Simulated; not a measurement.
# Fe2B2Gd, PBE: a self-consistent calculation at fixed positions

Program: an electronic-structure code (development build), plane waves with its own PAW datasets. The cell is strained, with displaced atoms. It was generated, and needn't be a real material.

## Input

Lengths are in Å, energies in eV and positions fractional. Keys for the starting density, mixing and convergence are left out.

```yaml
crystal:
  lattice:
    - [0.055658, 3.463266, -0.028226]
    - [3.597, 0.055658, 0.009045]
    - [1.814244, 1.797172, -4.723129]
  atoms:
    - { symbol: Fe, position: [0.798252, 0.238991, 0.485383] }
    - { symbol: Fe, position: [0.229718, 0.722237, 0.487481] }
    - { symbol: B, position: [0.394944, 0.381403, 0.213424] }
    - { symbol: B, position: [0.575649, 0.642993, 0.767016] }
    - { symbol: Gd, position: [0.983194, 0.990338, 0.015757] }
kpoints:
  mp_grid: { grid: [6, 5, 4], shift: [0.5, 0.0, 0.5] }
magnetization:
  spin_polarized: false
scf:
  occupations: { method: cold, width: 0.081 }
  lower_state_search: "off"
hamiltonian:
  pseudopotentials: { kind: paw }
  xc: pbe
basis:
  ecutwfc: 420
```

## Result

- Free energy: -18598.6347 eV per cell, -3719.7269 eV per atom (its zero depends on the PAW datasets)
- Energy extrapolated to zero smearing: -18598.6326 eV per cell
- Valence electrons: 56
- k-points at the start of the run: 60
- Spin: not polarised

Electrons near each atom are the smooth valence density's integral over a sphere (radii in Å: Fe 1.40, B 1.15, Gd 1.40). The spheres may overlap, only waves up to 11 Å⁻¹ are summed, and the values aren't ionic charges.

| Atom | Electrons |
|---|---|
| Fe 1 | 16.26 |
| Fe 2 | 16.24 |
| B 3 | 2.92 |
| B 4 | 2.80 |
| Gd 5 | 16.10 |

Long-wave Fourier components of the smooth valence density, as its integral over the cell times exp(-iG·r), in electrons:

| h k l | d, Å | Re | Im |
|---|---|---|---|
| 0 0 1 | 4.713 | -12.8 | -3.72 |
| 0 1 0 | 3.366 | 8.06 | 0.72 |
| 0 1 1 | 3.353 | 9.89 | -0.15 |
| 1 0 1 | 3.267 | 4.25 | -0.24 |
| 1 0 0 | 3.232 | 13.7 | 0.47 |
| 1 1 1 | 2.534 | -8.78 | -1.61 |
| 1 -1 0 | 2.455 | -8.98 | 4.85 |
| 0 1 -1 | 2.372 | 10.4 | 1.18 |
| 0 1 2 | 2.360 | 8.06 | -1.31 |
| 0 0 2 | 2.357 | 25.4 | 1.47 |
| 1 0 2 | 2.346 | 13.0 | -0.18 |
| 1 0 -1 | 2.308 | 4.27 | 2.37 |
| 1 1 2 | 2.240 | 25.5 | 3.43 |
| 1 1 0 | 2.224 | 25.5 | 1.87 |

This state isn't known to be the ground state.
